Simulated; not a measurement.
# N2Ti2I2Zn2P2Ca, r2SCAN: a self-consistent calculation at fixed positions

Program: an electronic-structure code (development build), plane waves with its own PAW datasets. The cell is a stack of two films. It was generated, and needn't be a real material.

## Input

Lengths are in Å, energies in eV and positions fractional. Keys for the starting density, mixing and convergence are left out.

```yaml
crystal:
  lattice:
    - [7.941374, -0.066531, 0.066302]
    - [0.031822, -3.786802, 0.026758]
    - [0.065317, -0.055113, 7.804373]
  atoms:
    - { symbol: "N", position: [0.453873, 0.251251, 0.446451] }
    - { symbol: "N", position: [0.513268, 0.737682, 0.143049] }
    - { symbol: Ti, position: [0.581881, 0.714179, 0.402217] }
    - { symbol: Ti, position: [0.407889, 0.281871, 0.134626] }
    - { symbol: I, position: [0.818051, 0.290476, 0.381526] }
    - { symbol: I, position: [0.17217, 0.780333, 0.130656] }
    - { symbol: Zn, position: [0.29226, 0.588471, 0.652435] }
    - { symbol: Zn, position: [0.02167, 0.032655, 0.780892] }
    - { symbol: P, position: [0.941573, 0.544317, 0.654502] }
    - { symbol: P, position: [0.367885, 0.001019, 0.788313] }
    - { symbol: Ca, position: [0.669041, 0.533557, 0.889888] }
kpoints:
  mp_grid: { grid: [3, 5, 3], shift: [0.5, 0.5, 0.0] }
magnetization:
  spin_polarized: false
scf:
  occupations: { method: methfessel_paxton, width: 0.1129 }
  lower_state_search: "off"
hamiltonian:
  pseudopotentials: { kind: paw }
  xc: r2scan
basis:
  ecutwfc: 500
```

## Result

- Free energy: -30827.7692 eV per cell, -2802.5245 eV per atom (its zero depends on the PAW datasets)
- Energy extrapolated to zero smearing: -30827.7686 eV per cell
- Valence electrons: 112
- k-points at the start of the run: 23
- Spin: not polarised

Electrons near each atom are the smooth valence density's integral over a sphere (radii in Å: N 1.02, Ti 1.40, I 1.40, Zn 1.40, P 1.39, Ca 1.40). The spheres may overlap, only waves up to 11 Å⁻¹ are summed, and the values aren't ionic charges.

| Atom | Electrons |
|---|---|
| N 1 | 4.64 |
| N 2 | 4.88 |
| Ti 3 | 11.07 |
| Ti 4 | 11.08 |
| I 5 | 15.28 |
| I 6 | 15.22 |
| Zn 7 | 11.49 |
| Zn 8 | 11.46 |
| P 9 | 4.72 |
| P 10 | 4.75 |
| Ca 11 | 8.42 |

Long-wave Fourier components of the smooth valence density, as its integral over the cell times exp(-iG·r), in electrons:

| h k l | d, Å | Re | Im |
|---|---|---|---|
| 1 0 0 | 7.940 | -9.23 | -7.53 |
| 0 0 1 | 7.803 | -2.97 | -7.99 |
| 1 0 1 | 5.612 | 6.17 | -1.53 |
| 1 0 -1 | 5.520 | -4.00 | -28.2 |
| 2 0 0 | 3.970 | -0.10 | 2.44 |
| 0 0 2 | 3.901 | -10.4 | -1.87 |
| 0 1 0 | 3.786 | -9.84 | 5.36 |
| 2 0 1 | 3.562 | 0.67 | -9.95 |
| 1 0 2 | 3.525 | -50.2 | 9.48 |
| 2 0 -1 | 3.515 | 3.17 | -14.5 |
| 1 0 -2 | 3.479 | 27.8 | 8.00 |
| 1 1 0 | 3.440 | 26.2 | -8.91 |
| 0 1 1 | 3.425 | 4.54 | 9.51 |
| 1 -1 0 | 3.396 | 0.00 | -3.40 |

This state isn't known to be the ground state.
